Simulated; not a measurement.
# V2Na2F8, a composed functional: a self-consistent calculation at fixed positions

Program: an electronic-structure code (development build), plane waves with its own PAW datasets. The cell is a known structure type with other elements put in, then strained and with its atoms displaced. It was generated, and needn't be a real material.

## Input

Lengths are in Å, energies in eV and positions fractional. Keys for the starting density, mixing and convergence are left out.

```yaml
crystal:
  lattice:
    - [6.645942, -0.024345, -0.022969]
    - [-0.013856, 3.777376, 0.012277]
    - [-2.638034, 0.032421, 7.012862]
  atoms:
    - { symbol: V, position: [0.353071, 0.250962, 0.282066] }
    - { symbol: V, position: [0.635875, 0.749597, 0.712842] }
    - { symbol: Na, position: [0.131537, 0.251999, 0.706812] }
    - { symbol: Na, position: [0.863641, 0.745435, 0.289642] }
    - { symbol: F, position: [0.122904, 0.261341, 0.382157] }
    - { symbol: F, position: [0.87804, 0.746907, 0.617334] }
    - { symbol: F, position: [0.637097, 0.243845, 0.255593] }
    - { symbol: F, position: [0.355898, 0.749085, 0.742845] }
    - { symbol: F, position: [0.600613, 0.25016, 0.64686] }
    - { symbol: F, position: [0.406697, 0.751576, 0.359382] }
    - { symbol: F, position: [0.214177, 0.24206, 0.055017] }
    - { symbol: F, position: [0.782613, 0.748161, 0.938161] }
kpoints:
  mp_grid: { grid: [3, 5, 3], shift: [0.0, 0.5, 0.0] }
magnetization:
  spin_polarized: false
scf:
  occupations: { method: fermi_dirac, width: 0.0174 }
  lower_state_search: "off"
hamiltonian:
  pseudopotentials: { kind: paw }
  xc: { exchange: pbe, correlation: lda }
basis:
  ecutwfc: 420
```

## Result

- Free energy: -15420.5697 eV per cell, -1285.0475 eV per atom (its zero depends on the PAW datasets)
- Energy extrapolated to zero smearing: -15420.5560 eV per cell
- Valence electrons: 100
- k-points at the start of the run: 23
- Spin: not polarised

Electrons near each atom are the smooth valence density's integral over a sphere (radii in Å: V 1.40, Na 1.40, F 0.96). The spheres may overlap, only waves up to 11 Å⁻¹ are summed, and the values aren't ionic charges.

| Atom | Electrons |
|---|---|
| V 1 | 13.60 |
| V 2 | 13.62 |
| Na 3 | 8.25 |
| Na 4 | 8.24 |
| F 5 | 6.73 |
| F 6 | 6.73 |
| F 7 | 6.72 |
| F 8 | 6.72 |
| F 9 | 6.78 |
| F 10 | 6.77 |
| F 11 | 6.83 |
| F 12 | 6.83 |

Long-wave Fourier components of the smooth valence density, as its integral over the cell times exp(-iG·r), in electrons:

| h k l | d, Å | Re | Im |
|---|---|---|---|
| 0 0 1 | 7.004 | -15.6 | 0.30 |
| 1 0 0 | 6.212 | -10.4 | -0.25 |
| 1 0 -1 | 5.777 | 14.4 | -0.01 |
| 1 0 1 | 3.996 | -7.65 | -0.19 |
| 0 1 0 | 3.777 | -0.45 | 0.03 |
| 1 0 -2 | 3.656 | 7.80 | -0.19 |
| 0 0 2 | 3.502 | -33.5 | -0.43 |
| 0 1 1 | 3.334 | -17.7 | -0.57 |
| 0 1 -1 | 3.316 | 19.0 | -0.39 |
| 2 0 -1 | 3.308 | -28.6 | -0.43 |
| 1 -1 0 | 3.234 | 26.6 | 0.62 |
| 1 1 0 | 3.221 | -27.8 | -0.69 |
| 1 -1 -1 | 3.175 | 16.4 | -0.56 |
| 1 1 -1 | 3.148 | -15.8 | -1.06 |

This state isn't known to be the ground state.
